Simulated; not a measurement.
# Ru5SbMgCu, a composed functional: a self-consistent calculation at fixed positions

Program: an electronic-structure code (development build), plane waves with its own PAW datasets. The cell is a stack of two films. It was generated, and needn't be a real material.

## Input

Lengths are in Å, energies in eV and positions fractional. Keys for the starting density, mixing and convergence are left out.

```yaml
crystal:
  lattice:
    - [3.497487, 0.076534, 0.020391]
    - [-1.815024, -2.853536, -0.035101]
    - [0.073527, 0.103698, 13.250896]
  atoms:
    - { symbol: Ru, position: [0.958024, 0.070461, 0.049664] }
    - { symbol: Ru, position: [0.540952, 0.380819, 0.156165] }
    - { symbol: Ru, position: [0.27788, 0.766997, 0.257537] }
    - { symbol: Ru, position: [0.903443, 0.062836, 0.355368] }
    - { symbol: Ru, position: [0.59635, 0.41407, 0.454327] }
    - { symbol: Sb, position: [0.785536, 0.729915, 0.637467] }
    - { symbol: Mg, position: [0.533463, 0.06812, 0.867808] }
    - { symbol: Cu, position: [0.148163, 0.347804, 0.756035] }
kpoints:
  mp_grid: { grid: [6, 6, 2], shift: [0.5, 0.5, 0.5] }
magnetization:
  spin_polarized: false
scf:
  occupations: { method: fermi_dirac }
  lower_state_search: "off"
hamiltonian:
  pseudopotentials: { kind: paw }
  xc: { exchange: r2scan, correlation: pbe }
basis:
  ecutwfc: 500
```

## Result

- Free energy: -44497.4093 eV per cell, -5562.1762 eV per atom (its zero depends on the PAW datasets)
- Energy extrapolated to zero smearing: -44497.2768 eV per cell
- Valence electrons: 124
- k-points at the start of the run: 36
- Spin: not polarised

Electrons near each atom are the smooth valence density's integral over a sphere (radii in Å: Ru 1.40, Sb 1.40, Mg 1.40, Cu 1.40). The spheres may overlap, only waves up to 11 Å⁻¹ are summed, and the values aren't ionic charges.

| Atom | Electrons |
|---|---|
| Ru 1 | 15.31 |
| Ru 2 | 15.99 |
| Ru 3 | 16.14 |
| Ru 4 | 16.10 |
| Ru 5 | 15.50 |
| Sb 6 | 13.30 |
| Mg 7 | 9.10 |
| Cu 8 | 19.00 |

Long-wave Fourier components of the smooth valence density, as its integral over the cell times exp(-iG·r), in electrons:

| h k l | d, Å | Re | Im |
|---|---|---|---|
| 0 0 1 | 13.249 | -3.89 | -13.0 |
| 0 0 2 | 6.624 | -20.2 | -1.18 |
| 0 0 3 | 4.416 | 1.43 | -20.3 |
| 0 0 4 | 3.312 | -0.12 | -0.66 |
| 1 -1 0 | 3.031 | 18.2 | 7.49 |
| 1 -1 1 | 2.966 | -17.2 | 9.86 |
| 1 -1 -1 | 2.943 | 4.07 | 2.63 |
| 1 0 0 | 2.910 | 2.07 | 4.58 |
| 1 0 1 | 2.843 | 4.08 | -1.73 |
| 1 0 -1 | 2.842 | -2.54 | -16.6 |
| 0 1 0 | 2.813 | 0.12 | -15.3 |
| 1 -1 2 | 2.775 | 0.70 | -31.1 |
| 0 1 -1 | 2.761 | 4.83 | -1.99 |
| 0 1 1 | 2.743 | 16.8 | -15.2 |

This state isn't known to be the ground state.
